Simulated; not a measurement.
# Mn2Sn2S4Br2, revPBE: a self-consistent calculation at fixed positions

Program: an electronic-structure code (development build), plane waves with its own PAW datasets. The cell is a known structure type with other elements put in, then strained and with its atoms displaced. It was generated, and needn't be a real material.

## Input

Lengths are in Å, energies in eV and positions fractional. Keys for the starting density, mixing and convergence are left out.

```yaml
crystal:
  lattice:
    - [-0.047381, 3.922673, -0.051731]
    - [6.310505, -2.039275, 0.262588]
    - [-0.19212, 0.126682, -9.614051]
  atoms:
    - { symbol: Mn, position: [0.024092, 0.021901, 0.505695] }
    - { symbol: Sn, position: [0.322588, 0.589216, 0.804624] }
    - { symbol: Sn, position: [0.712168, 0.425761, 0.187586] }
    - { symbol: S, position: [0.912465, 0.849226, 0.764213] }
    - { symbol: S, position: [0.083151, 0.146864, 0.243021] }
    - { symbol: Br, position: [0.365151, 0.723104, 0.433253] }
    - { symbol: Br, position: [0.603678, 0.277129, 0.578452] }
    - { symbol: S, position: [0.359865, 0.724936, 0.03931] }
    - { symbol: S, position: [0.639974, 0.28811, 0.955999] }
    - { symbol: Mn, position: [0.014328, 0.012169, 0.001476] }
kpoints:
  mp_grid: { grid: [5, 3, 2], shift: [0.5, 0.0, 0.0] }
magnetization:
  spin_polarized: false
scf:
  occupations: { method: fermi_dirac, width: 0.0485 }
  lower_state_search: "off"
hamiltonian:
  pseudopotentials: { kind: paw }
  xc: revpbe
basis:
  ecutwfc: 420
```

## Result

- Free energy: -29058.6036 eV per cell, -2905.8604 eV per atom (its zero depends on the PAW datasets)
- Energy extrapolated to zero smearing: -29058.5243 eV per cell
- Valence electrons: 96
- k-points at the start of the run: 16
- Spin: not polarised

Electrons near each atom are the smooth valence density's integral over a sphere (radii in Å: Mn 1.40, Sn 1.40, S 1.32, Br 1.40). The spheres may overlap, only waves up to 11 Å⁻¹ are summed, and the values aren't ionic charges.

| Atom | Electrons |
|---|---|
| Mn 1 | 13.95 |
| Sn 2 | 12.23 |
| Sn 3 | 12.16 |
| S 4 | 5.31 |
| S 5 | 5.24 |
| Br 6 | 6.01 |
| Br 7 | 6.06 |
| S 8 | 5.30 |
| S 9 | 5.32 |
| Mn 10 | 14.09 |

Long-wave Fourier components of the smooth valence density, as its integral over the cell times exp(-iG·r), in electrons:

| h k l | d, Å | Re | Im |
|---|---|---|---|
| 0 0 1 | 9.598 | 9.30 | 1.16 |
| 0 1 0 | 6.279 | 8.13 | -1.73 |
| 0 1 -1 | 5.398 | 4.06 | 0.60 |
| 0 1 1 | 5.122 | -17.3 | 1.30 |
| 0 0 2 | 4.799 | 14.2 | -1.72 |
| 0 1 -2 | 3.922 | 39.7 | -2.71 |
| 1 -1 0 | 3.768 | 17.7 | -0.71 |
| 1 0 0 | 3.718 | 12.3 | -2.62 |
| 0 1 2 | 3.712 | 19.2 | -2.84 |
| 1 -1 1 | 3.558 | -11.4 | 1.17 |
| 1 0 1 | 3.475 | 8.19 | -0.03 |
| 1 -1 -1 | 3.459 | 9.10 | -1.72 |
| 1 0 -1 | 3.459 | -10.1 | 3.88 |
| 0 0 3 | 3.199 | -13.4 | 0.12 |

This state isn't known to be the ground state.
